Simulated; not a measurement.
# K2Al2Te4, PBE: a self-consistent calculation at fixed positions

Program: an electronic-structure code (development build), plane waves with its own PAW datasets. The cell is a known structure type with other elements put in, at an estimated volume. It was generated, and needn't be a real material.

## Input

Lengths are in Å, energies in eV and positions fractional. Keys for the starting density, mixing and convergence are left out.

```yaml
crystal:
  lattice:
    - [-4.185972, 4.185972, 3.559877]
    - [4.185972, -4.185972, 3.559877]
    - [4.185972, 4.185972, -3.559877]
  atoms:
    - { symbol: K, position: [0.25, 0.25, 0.0] }
    - { symbol: K, position: [0.75, 0.75, 0.0] }
    - { symbol: Al, position: [0.75, 0.25, 0.5] }
    - { symbol: Al, position: [0.25, 0.75, 0.5] }
    - { symbol: Te, position: [0.17544, 0.32456, 0.5] }
    - { symbol: Te, position: [0.32456, 0.82456, 0.14912] }
    - { symbol: Te, position: [0.82456, 0.67544, 0.5] }
    - { symbol: Te, position: [0.67544, 0.17544, 0.85088] }
kpoints:
  mp_grid: { grid: [4, 4, 3], shift: [0.5, 0.5, 0.0] }
magnetization:
  spin_polarized: false
scf:
  occupations: { method: fermi_dirac }
  lower_state_search: "off"
hamiltonian:
  pseudopotentials: { kind: paw }
  xc: pbe
basis:
  ecutwfc: 420
```

## Result

- Free energy: -32076.4778 eV per cell, -4009.5597 eV per atom (its zero depends on the PAW datasets)
- Energy extrapolated to zero smearing: -32076.4778 eV per cell
- Valence electrons: 88
- k-points at the start of the run: 16
- Spin: not polarised

Electrons near each atom are the smooth valence density's integral over a sphere (radii in Å: K 1.40, Al 1.40, Te 1.40). The spheres may overlap, only waves up to 11 Å⁻¹ are summed, and the values aren't ionic charges.

| Atom | Electrons |
|---|---|
| K 1 | 7.85 |
| K 2 | 7.85 |
| Al 3 | 1.89 |
| Al 4 | 1.89 |
| Te 5 | 14.16 |
| Te 6 | 14.16 |
| Te 7 | 14.16 |
| Te 8 | 14.16 |

Long-wave Fourier components of the smooth valence density, as its integral over the cell times exp(-iG·r), in electrons:

| h k l | d, Å | Re | Im |
|---|---|---|---|
| 0 0 1 | 5.920 | -0.14 | 0.00 |
| 1 -1 0 | 5.920 | -0.14 | 0.00 |
| 1 -1 1 | 4.186 | -13.1 | 0.00 |
| 1 -1 -1 | 4.186 | -13.1 | 0.00 |
| 1 1 -1 | 3.560 | 30.2 | 0.00 |
| 2 -1 -1 | 3.314 | -29.4 | 0.00 |
| 0 1 1 | 3.314 | 29.4 | 0.00 |
| 0 1 -2 | 3.314 | -29.4 | 0.00 |
| 1 0 1 | 3.314 | -29.4 | 0.00 |
| 1 0 -2 | 3.314 | 29.4 | 0.00 |
| 1 -2 0 | 3.314 | -29.4 | 0.00 |
| 1 -2 1 | 3.314 | 29.4 | 0.00 |
| 2 -1 0 | 3.314 | 29.4 | 0.00 |
| 0 2 -1 | 3.051 | -17.1 | 0.00 |

This state isn't known to be the ground state.
